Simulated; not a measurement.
# Cu2O2, PBE +U: a self-consistent calculation at fixed positions

Program: an electronic-structure code (development build), plane waves with its own PAW datasets. The cell is a known structure type with other elements put in, at an estimated volume. It was generated, and needn't be a real material.

## Input

Lengths are in Å, energies in eV and positions fractional. Keys for the starting density, mixing and convergence are left out.

```yaml
crystal:
  lattice:
    - [4.27858177, 2.13929089, 2.13929089]
    - [2.13929089, 4.27858177, 2.13929089]
    - [2.13929089, 2.13929089, 4.27858177]
  atoms:
    - { symbol: Cu, position: [0.0, 0.0, 0.0], spin: 1.0 }
    - { symbol: Cu, position: [0.5, 0.5, 0.5], spin: 1.0 }
    - { symbol: O, position: [0.25, 0.25, 0.25] }
    - { symbol: O, position: [0.75, 0.75, 0.75] }
kpoints:
  mp_grid: { grid: [7, 7, 7], shift: [0.5, 0.5, 0.5] }
magnetization:
  spin_polarized: true
scf:
  occupations: { method: gaussian, width: 0.0695 }
hamiltonian:
  pseudopotentials: { kind: paw }
  xc: pbe
  hubbard:
    sites: [{ species: Cu, l: d, u_eff: 4.75 }]
    projectors: all-electron-ortho-atomic
basis:
  ecutwfc: 420
```

## Result

- Free energy: -14379.7214 eV per cell, -3594.9303 eV per atom (its zero depends on the PAW datasets)
- Energy extrapolated to zero smearing: -14379.7177 eV per cell
- Valence electrons: 50
- k-points at the start of the run: 44
- Spin: collinear, with every site's spin moment under 0.01 μB

Electrons near each atom are the smooth valence density's integral over a sphere (radii in Å: Cu 1.40, O 0.95). The spheres may overlap, only waves up to 11 Å⁻¹ are summed, and the values aren't ionic charges.

| Atom | Electrons |
|---|---|
| Cu 1 | 18.71 |
| Cu 2 | 18.71 |
| O 3 | 5.60 |
| O 4 | 5.60 |

Long-wave Fourier components of the smooth valence density, as its integral over the cell times exp(-iG·r), in electrons:

| h k l | d, Å | Re | Im |
|---|---|---|---|
| 2 2 2 | 2.470 | 18.8 | 0.00 |
| 0 1 1 | 2.470 | 18.8 | 0.00 |
| 1 0 1 | 2.470 | 18.8 | 0.00 |
| 1 1 0 | 2.470 | 18.8 | 0.00 |
| 1 1 2 | 2.139 | 30.5 | 0.00 |
| 1 2 1 | 2.139 | 30.5 | 0.00 |
| 2 1 1 | 2.139 | 30.5 | 0.00 |
| 2 3 3 | 1.513 | 21.1 | 0.00 |
| 3 3 2 | 1.513 | 21.1 | 0.00 |
| 3 2 3 | 1.513 | 21.1 | 0.00 |
| 1 0 -1 | 1.513 | 21.1 | 0.00 |
| 0 1 -1 | 1.513 | 21.1 | 0.00 |
| 1 -1 0 | 1.513 | 21.1 | 0.00 |
| 3 4 3 | 1.290 | 11.7 | 0.00 |

A later search on this cell and these settings reached a state 11 meV per atom lower, so the state above isn't the ground state.
